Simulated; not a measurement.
# CsFe2Sr2, ωPBEh: a self-consistent calculation at fixed positions

Program: an electronic-structure code (development build), plane waves with its own PAW datasets. The cell is a known structure type with other elements put in, at an estimated volume. It was generated, and needn't be a real material.

## Input

Lengths are in Å, energies in eV and positions fractional. Keys for the starting density, mixing and convergence are left out.

```yaml
crystal:
  lattice:
    - [0.0, 4.206486, 0.0]
    - [4.206486, 0.0, 0.0]
    - [2.103243, 2.103243, -7.661036]
  atoms:
    - { symbol: Cs, position: [0.0, 0.0, 0.0] }
    - { symbol: Fe, position: [0.75, 0.25, 0.5] }
    - { symbol: Fe, position: [0.25, 0.75, 0.5] }
    - { symbol: Sr, position: [0.37, 0.37, 0.26] }
    - { symbol: Sr, position: [0.63, 0.63, 0.74] }
kpoints:
  mp_grid: { grid: [3, 3, 1], shift: [0, 0, 0] }
magnetization:
  spin_polarized: false
scf:
  occupations: { method: cold, width: 0.0137 }
hamiltonian:
  pseudopotentials: { kind: paw }
  xc: wpbeh
basis:
  ecutwfc: 420
```

## Result

The hybrid ran on the mesh above. Its free energy and density were then corrected to a 5×5×3 mesh, by adding the change that a PBE run showed between the two meshes.

- Free energy: -21712.4813 eV per cell, -4342.4963 eV per atom (its zero depends on the PAW datasets)
- Valence electrons: 61
- k-points at the start of the run: 4
- Spin: not polarised

Electrons near each atom are the smooth valence density's integral over a sphere (radii in Å: Cs 1.40, Fe 1.40, Sr 1.40). The spheres may overlap, only waves up to 11 Å⁻¹ are summed, and the values aren't ionic charges.

| Atom | Electrons |
|---|---|
| Cs 1 | 6.74 |
| Fe 2 | 15.39 |
| Fe 3 | 15.39 |
| Sr 4 | 8.24 |
| Sr 5 | 8.24 |

Long-wave Fourier components of the smooth valence density, as its integral over the cell times exp(-iG·r), in electrons:

| h k l | d, Å | Re | Im |
|---|---|---|---|
| 0 0 1 | 7.661 | -24.2 | 0.00 |
| 0 1 0 | 4.056 | -3.82 | 0.00 |
| 0 1 1 | 4.056 | -3.82 | 0.00 |
| 1 0 0 | 4.056 | -3.82 | 0.00 |
| 1 0 1 | 4.056 | -3.82 | 0.00 |
| 0 0 2 | 3.830 | 18.4 | 0.00 |
| 0 1 2 | 3.247 | 11.0 | 0.00 |
| 0 1 -1 | 3.247 | 11.0 | 0.00 |
| 1 0 2 | 3.247 | 11.0 | 0.00 |
| 1 0 -1 | 3.247 | 11.0 | 0.00 |
| 1 1 1 | 2.974 | -10.8 | 0.00 |
| 1 -1 0 | 2.974 | -10.9 | 0.00 |
| 1 1 0 | 2.773 | 23.8 | 0.00 |
| 1 1 2 | 2.773 | 23.8 | 0.00 |

A later search on this cell and these settings reached a state 92 meV per atom lower, so the state above isn't the ground state.
